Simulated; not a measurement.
# B4Si2Rb6, a composed functional: a self-consistent calculation at fixed positions

Program: an electronic-structure code (development build), plane waves with its own PAW datasets. The cell is a known structure type with other elements put in, at an estimated volume. It was generated, and needn't be a real material.

## Input

Lengths are in Å, energies in eV and positions fractional. Keys for the starting density, mixing and convergence are left out.

```yaml
crystal:
  lattice:
    - [4.729191, 4.569922, 0.0]
    - [4.729191, -4.569922, 0.0]
    - [3.358771, 0.0, -8.714876]
  atoms:
    - { symbol: B, position: [0.0956, 0.6534, 0.6431] }
    - { symbol: B, position: [0.3466, 0.9044, 0.8569] }
    - { symbol: B, position: [0.9044, 0.3466, 0.3569] }
    - { symbol: B, position: [0.6534, 0.0956, 0.1431] }
    - { symbol: Si, position: [0.22, 0.78, 0.75] }
    - { symbol: Si, position: [0.78, 0.22, 0.25] }
    - { symbol: Rb, position: [0.1523, 0.8477, 0.25] }
    - { symbol: Rb, position: [0.8477, 0.1523, 0.75] }
    - { symbol: Rb, position: [0.346, 0.2414, 0.5181] }
    - { symbol: Rb, position: [0.7586, 0.654, 0.9819] }
    - { symbol: Rb, position: [0.654, 0.7586, 0.4819] }
    - { symbol: Rb, position: [0.2414, 0.346, 0.0181] }
kpoints:
  mp_grid: { grid: [3, 3, 2], shift: [0.5, 0.5, 0.5] }
magnetization:
  spin_polarized: false
scf:
  occupations: { method: cold, width: 0.0123 }
  lower_state_search: "off"
hamiltonian:
  pseudopotentials: { kind: paw }
  xc: { exchange: rpbe, correlation: pbe }
basis:
  ecutwfc: 420
```

## Result

- Free energy: -21538.6644 eV per cell, -1794.8887 eV per atom (its zero depends on the PAW datasets)
- Energy extrapolated to zero smearing: -21538.6639 eV per cell
- Valence electrons: 74
- k-points at the start of the run: 6
- Spin: not polarised

Electrons near each atom are the smooth valence density's integral over a sphere (radii in Å: B 1.15, Si 1.40, Rb 1.40). The spheres may overlap, only waves up to 11 Å⁻¹ are summed, and the values aren't ionic charges.

| Atom | Electrons |
|---|---|
| B 1 | 2.55 |
| B 2 | 2.55 |
| B 3 | 2.55 |
| B 4 | 2.55 |
| Si 5 | 3.99 |
| Si 6 | 3.99 |
| Rb 7 | 7.48 |
| Rb 8 | 7.48 |
| Rb 9 | 7.49 |
| Rb 10 | 7.49 |
| Rb 11 | 7.49 |
| Rb 12 | 7.49 |

Long-wave Fourier components of the smooth valence density, as its integral over the cell times exp(-iG·r), in electrons:

| h k l | d, Å | Re | Im |
|---|---|---|---|
| 0 1 0 | 6.349 | 3.55 | 0.00 |
| 1 0 0 | 6.349 | 3.55 | 0.00 |
| 0 1 1 | 5.911 | -3.63 | 0.00 |
| 1 0 1 | 5.911 | 3.63 | 0.00 |
| 0 1 -1 | 4.597 | -3.93 | 0.00 |
| 1 0 -1 | 4.597 | 3.93 | 0.00 |
| 1 -1 0 | 4.570 | 1.92 | 0.00 |
| 1 1 0 | 4.413 | -4.41 | 0.00 |
| 0 0 2 | 4.357 | 5.08 | 0.00 |
| 0 1 2 | 4.125 | -16.9 | 0.00 |
| 1 0 2 | 4.125 | -16.9 | 0.00 |
| 1 -1 1 | 4.047 | -5.25 | 0.00 |
| 1 -1 -1 | 4.047 | 5.25 | 0.00 |
| 1 1 2 | 3.874 | -22.9 | 0.00 |

This state isn't known to be the ground state.
